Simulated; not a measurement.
# Nd4Sb4Au4, a composed functional: a self-consistent calculation at fixed positions

Program: an electronic-structure code (development build), plane waves with its own PAW datasets. The cell is a slab in vacuum. It was generated, and needn't be a real material.

## Input

Lengths are in Å, energies in eV and positions fractional. Keys for the starting density, mixing and convergence are left out.

```yaml
crystal:
  lattice:
    - [4.757852, 0.0, 0.0]
    - [-2.429747, 4.036935, 0.0]
    - [0.0, 0.0, 32.34129222]
  atoms:
    - { symbol: Nd, position: [0.932452, 0.940498, 0.68529289] }
    - { symbol: Nd, position: [0.962271, 0.992302, 0.4318819] }
    - { symbol: Sb, position: [0.622995, 0.251657, 0.7371781] }
    - { symbol: Sb, position: [0.32403, 0.674244, 0.49208206] }
    - { symbol: Sb, position: [0.621952, 0.299339, 0.37704198] }
    - { symbol: Sb, position: [0.29314, 0.627681, 0.63299096] }
    - { symbol: Au, position: [0.641986, 0.300465, 0.51387096] }
    - { symbol: Au, position: [0.32382, 0.685843, 0.2628219] }
    - { symbol: Au, position: [0.636364, 0.285812, 0.60212496] }
    - { symbol: Au, position: [0.334841, 0.640339, 0.35696268] }
    - { symbol: Nd, position: [0.963858, 0.00734, 0.30799865] }
    - { symbol: Nd, position: [0.940312, 0.965435, 0.55909801] }
kpoints:
  mp_grid: { grid: [5, 5, 1], shift: [0.5, 0.0, 0.0] }
magnetization:
  spin_polarized: false
scf:
  occupations: { method: fermi_dirac, width: 0.0132 }
  lower_state_search: "off"
hamiltonian:
  pseudopotentials: { kind: paw }
  xc: { exchange: { pbe: 0.38, slater: 0.62 }, correlation: pbesol }
efield:
  axis: 3
  dipole_correction: true
basis:
  ecutwfc: 420
```

## Result

- Free energy: -105923.1015 eV per cell, -8826.9251 eV per atom (its zero depends on the PAW datasets)
- Energy extrapolated to zero smearing: -105923.0372 eV per cell
- Valence electrons: 192
- k-points at the start of the run: 13
- Spin: not polarised

Electrons near each atom are the smooth valence density's integral over a sphere (radii in Å: Nd 1.40, Sb 1.40, Au 1.40). The spheres may overlap, only waves up to 11 Å⁻¹ are summed, and the values aren't ionic charges.

| Atom | Electrons |
|---|---|
| Nd 1 | 11.48 |
| Nd 2 | 11.46 |
| Sb 3 | 13.02 |
| Sb 4 | 13.19 |
| Sb 5 | 13.22 |
| Sb 6 | 13.14 |
| Au 7 | 17.93 |
| Au 8 | 17.75 |
| Au 9 | 17.87 |
| Au 10 | 17.92 |
| Nd 11 | 11.48 |
| Nd 12 | 11.51 |

Long-wave Fourier components of the smooth valence density, as the integral over the cell of the density times exp(-iG·r), in electrons:

| h k l | d, Å | Re | Im |
|---|---|---|---|
| 0 0 1 | 32.341 | -120 | -6.84 |
| 0 0 2 | 16.171 | -0.48 | -0.53 |
| 0 0 3 | 10.780 | 34.3 | 14.4 |
| 0 0 4 | 8.085 | 1.99 | -18.5 |
| 0 0 5 | 6.468 | -14.7 | 12.4 |
| 0 0 6 | 5.390 | 0.06 | -6.21 |
| 0 0 7 | 4.620 | -12.8 | 1.64 |
| 1 -1 0 | 4.122 | -20.4 | 7.44 |
| 1 -1 1 | 4.088 | 36.3 | -0.13 |
| 1 -1 -1 | 4.088 | -16.0 | 1.53 |
| 1 0 0 | 4.076 | -22.5 | 2.64 |
| 1 0 1 | 4.044 | -13.7 | -7.12 |
| 1 0 -1 | 4.044 | 40.0 | -7.75 |
| 0 0 8 | 4.043 | 42.1 | 5.12 |

This state isn't known to be the ground state. Spin polarisation was switched off, and a magnetic state may lie much lower.
